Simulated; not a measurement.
# F2Eu2Cu2S2, r2SCAN +U: a self-consistent calculation at fixed positions

Program: an electronic-structure code (development build), plane waves with its own PAW datasets. The cell is disordered. It was generated, and needn't be a real material.

## Input

Lengths are in Å, energies in eV and positions fractional. Keys for the starting density, mixing and convergence are left out.

```yaml
crystal:
  lattice:
    - [4.902485, 0.495518, 0.403787]
    - [-0.094539, 5.421308, -0.014515]
    - [0.141285, 0.077911, 5.338115]
  atoms:
    - { symbol: F, position: [0.518012, 0.683998, 0.926755] }
    - { symbol: F, position: [0.394356, 0.932684, 0.1179] }
    - { symbol: Eu, position: [0.520596, 0.522528, 0.376869] }
    - { symbol: Eu, position: [0.930824, 0.986977, 0.378386] }
    - { symbol: Cu, position: [0.710018, 0.17907, 0.905965] }
    - { symbol: Cu, position: [0.076531, 0.42532, 0.068128] }
    - { symbol: S, position: [0.374262, 0.089546, 0.637553] }
    - { symbol: S, position: [0.172397, 0.752573, 0.780109] }
kpoints:
  mp_grid: { grid: [4, 4, 4], shift: [0.0, 0.5, 0.0] }
magnetization:
  spin_polarized: false
scf:
  occupations: { method: cold, width: 0.1251 }
hamiltonian:
  pseudopotentials: { kind: paw }
  xc: r2scan
  hubbard:
    projectors: all-electron-ortho-atomic
    sites: [{ species: Eu, l: f, u_eff: 5.22 }]
basis:
  ecutwfc: 500
```

## Result

- Free energy: -34236.6056 eV per cell, -4279.5757 eV per atom (its zero depends on the PAW datasets)
- Energy extrapolated to zero smearing: -34236.6087 eV per cell
- Valence electrons: 98
- k-points at the start of the run: 32
- Spin: not polarised

Electrons near each atom are the smooth valence density's integral over a sphere (radii in Å: F 0.96, Eu 1.40, Cu 1.40, S 1.32). The spheres may overlap, only waves up to 11 Å⁻¹ are summed, and the values aren't ionic charges.

| Atom | Electrons |
|---|---|
| F 1 | 6.76 |
| F 2 | 6.75 |
| Eu 3 | 14.58 |
| Eu 4 | 14.60 |
| Cu 5 | 18.38 |
| Cu 6 | 18.43 |
| S 7 | 5.48 |
| S 8 | 5.46 |

Eigenvalues of the Hubbard occupation matrices (for one spin):

- Eu 3 4f: 0.01 0.01 0.02 0.06 1.00 1.00 1.00
- Eu 4 4f: 0.01 0.01 0.02 0.05 1.00 1.00 1.00

Long-wave Fourier components of the smooth valence density, as its integral over the cell times exp(-iG·r), in electrons:

| h k l | d, Å | Re | Im |
|---|---|---|---|
| 0 1 0 | 5.404 | -0.62 | -9.78 |
| 0 0 1 | 5.309 | 19.1 | -9.88 |
| 1 0 0 | 4.898 | -2.50 | 5.58 |
| 1 0 1 | 3.812 | -1.91 | -6.33 |
| 0 1 1 | 3.792 | -3.60 | -4.38 |
| 1 1 0 | 3.787 | 15.6 | 2.67 |
| 0 1 -1 | 3.782 | -11.3 | -19.0 |
| 1 -1 0 | 3.489 | -9.88 | 18.3 |
| 1 0 -1 | 3.419 | 8.59 | 7.69 |
| 1 1 1 | 3.216 | -21.0 | 1.23 |
| 1 -1 1 | 3.023 | -28.4 | 0.51 |
| 1 1 -1 | 2.965 | -9.07 | -4.54 |
| 1 -1 -1 | 2.819 | -38.2 | 28.6 |
| 0 2 0 | 2.702 | 15.0 | -2.54 |

This state isn't known to be the ground state.
